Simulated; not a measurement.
# Rb2O2, a composed functional: a self-consistent calculation at fixed positions

Program: an electronic-structure code (development build), plane waves with its own PAW datasets. The cell matches entry 9008990 of the Crystallography Open Database, at 0.994 times its volume per atom.

## Input

Lengths are in Å, energies in eV and positions fractional. Keys for the starting density, mixing and convergence are left out.

```yaml
crystal:
  lattice:
    - [-2.096287, 3.530404, 2.985499]
    - [4.192573, 0.0, 0.0]
    - [2.096287, 3.530404, -2.985499]
  atoms:
    - { symbol: Rb, position: [0.25, 0.0, 0.25] }
    - { symbol: Rb, position: [0.75, 0.0, 0.75] }
    - { symbol: O, position: [0.375, 0.375, 0.625] }
    - { symbol: O, position: [0.625, 0.625, 0.375] }
kpoints:
  mp_grid: { grid: [3, 3, 3], shift: [0, 0, 0] }
magnetization:
  spin_polarized: false
scf:
  occupations: { method: fermi_dirac, width: 0.1222 }
hamiltonian:
  pseudopotentials: { kind: paw }
  xc:
    exchange: pbe
    correlation: pbe
    exx: [{ coeff: 0.391, omega: 0.513 }, { coeff: 0.1 }]
basis:
  ecutwfc: 420
```

## Result

The hybrid ran on the mesh above. Its free energy and density were then corrected to a 4×5×4 mesh, by adding the change that a PBE run showed between the two meshes.

- Free energy: -7674.6981 eV per cell, -1918.6745 eV per atom (its zero depends on the PAW datasets)
- Valence electrons: 30
- k-points at the start of the run: 8
- Spin: not polarised

Electrons near each atom are the smooth valence density's integral over a sphere (radii in Å: Rb 1.40, O 0.95). The spheres may overlap, only waves up to 11 Å⁻¹ are summed, and the values aren't ionic charges.

| Atom | Electrons |
|---|---|
| Rb 1 | 7.51 |
| Rb 2 | 7.51 |
| O 3 | 5.67 |
| O 4 | 5.67 |

Long-wave Fourier components of the smooth valence density, as its integral over the cell times exp(-iG·r), in electrons:

| h k l | d, Å | Re | Im |
|---|---|---|---|
| 0 0 1 | 4.559 | -7.75 | 0.00 |
| 1 0 0 | 4.559 | -7.75 | 0.00 |
| 0 1 1 | 3.605 | 10.0 | 0.00 |
| 1 -1 0 | 3.605 | 10.0 | 0.00 |
| 1 0 1 | 3.530 | -0.26 | 0.00 |
| 0 1 0 | 3.431 | 3.02 | 0.00 |
| 1 -1 -1 | 3.431 | 3.02 | 0.00 |
| 1 0 -1 | 2.986 | 7.86 | 0.00 |
| 0 1 2 | 2.461 | -11.3 | 0.00 |
| 1 1 1 | 2.461 | -11.3 | 0.00 |
| 1 -1 1 | 2.461 | -11.3 | 0.00 |
| 2 -1 0 | 2.461 | -11.3 | 0.00 |
| 1 -1 -2 | 2.299 | -0.22 | 0.00 |
| 2 -1 -1 | 2.299 | -0.22 | 0.00 |

This state isn't known to be the ground state.
